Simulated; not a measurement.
# Bi4Pt6S4, r2SCAN: a self-consistent calculation at fixed positions

Program: an electronic-structure code (development build), plane waves with its own PAW datasets. The cell is strained, with displaced atoms. It was generated, and needn't be a real material.

## Input

Lengths are in Å, energies in eV and positions fractional. Keys for the starting density, mixing and convergence are left out.

```yaml
crystal:
  lattice:
    - [-4.274631, 4.504588, 4.291626]
    - [4.166985, -4.445453, 4.124845]
    - [4.199112, 4.369934, -4.23249]
  atoms:
    - { symbol: Bi, position: [0.494946, 0.991941, 0.487474] }
    - { symbol: Bi, position: [0.006244, 0.011876, 0.015284] }
    - { symbol: Bi, position: [0.004319, 0.492331, 0.489377] }
    - { symbol: Bi, position: [0.492963, 0.498507, 0.990603] }
    - { symbol: Pt, position: [0.263944, 0.533246, 0.307489] }
    - { symbol: Pt, position: [0.744922, 0.973446, 0.235122] }
    - { symbol: Pt, position: [0.28753, 0.247679, 0.54521] }
    - { symbol: Pt, position: [0.210607, 0.746608, 0.962136] }
    - { symbol: Pt, position: [0.546945, 0.289819, 0.246897] }
    - { symbol: Pt, position: [0.958729, 0.221848, 0.748461] }
    - { symbol: S, position: [0.936428, 0.508595, 0.998848] }
    - { symbol: S, position: [0.981705, 0.932909, 0.489626] }
    - { symbol: S, position: [0.554404, 0.550746, 0.546528] }
    - { symbol: S, position: [0.496084, 0.010086, 0.962133] }
kpoints:
  mp_grid: { grid: [3, 3, 3], shift: [0.0, 0.0, 0.0] }
magnetization:
  spin_polarized: false
scf:
  occupations: { method: fermi_dirac }
  lower_state_search: "off"
hamiltonian:
  pseudopotentials: { kind: paw }
  xc: r2scan
basis:
  ecutwfc: 500
```

## Result

- Free energy: -128492.5047 eV per cell, -9178.0360 eV per atom (its zero depends on the PAW datasets)
- Energy extrapolated to zero smearing: -128492.4486 eV per cell
- Valence electrons: 192
- k-points at the start of the run: 14
- Spin: not polarised

Electrons near each atom are the smooth valence density's integral over a sphere (radii in Å: Bi 1.40, Pt 1.40, S 1.32). The spheres may overlap, only waves up to 11 Å⁻¹ are summed, and the values aren't ionic charges.

| Atom | Electrons |
|---|---|
| Bi 1 | 12.74 |
| Bi 2 | 12.68 |
| Bi 3 | 12.75 |
| Bi 4 | 12.74 |
| Pt 5 | 17.06 |
| Pt 6 | 17.03 |
| Pt 7 | 17.05 |
| Pt 8 | 17.09 |
| Pt 9 | 17.25 |
| Pt 10 | 17.02 |
| S 11 | 5.38 |
| S 12 | 5.43 |
| S 13 | 5.52 |
| S 14 | 5.64 |

Long-wave Fourier components of the smooth valence density, as its integral over the cell times exp(-iG·r), in electrons:

| h k l | d, Å | Re | Im |
|---|---|---|---|
| 1 0 0 | 6.146 | -1.67 | -19.7 |
| 1 -1 0 | 6.139 | -1.60 | 21.7 |
| 0 1 -1 | 6.065 | -0.27 | 21.8 |
| 0 0 1 | 6.034 | -3.68 | -22.2 |
| 1 0 -1 | 6.008 | -2.37 | -21.1 |
| 0 1 0 | 5.857 | -1.31 | -22.2 |
| 1 -1 1 | 4.436 | 2.46 | -3.98 |
| 1 1 -1 | 4.207 | 3.09 | -0.66 |
| 1 -1 -1 | 4.182 | 1.04 | -5.52 |
| 2 -1 0 | 3.607 | -10.3 | 24.2 |
| 1 -2 1 | 3.541 | -9.87 | -23.7 |
| 0 1 -2 | 3.532 | 11.8 | 31.8 |
| 1 0 1 | 3.532 | 12.4 | 27.0 |
| 2 0 -1 | 3.516 | 14.6 | -26.6 |

This state isn't known to be the ground state.
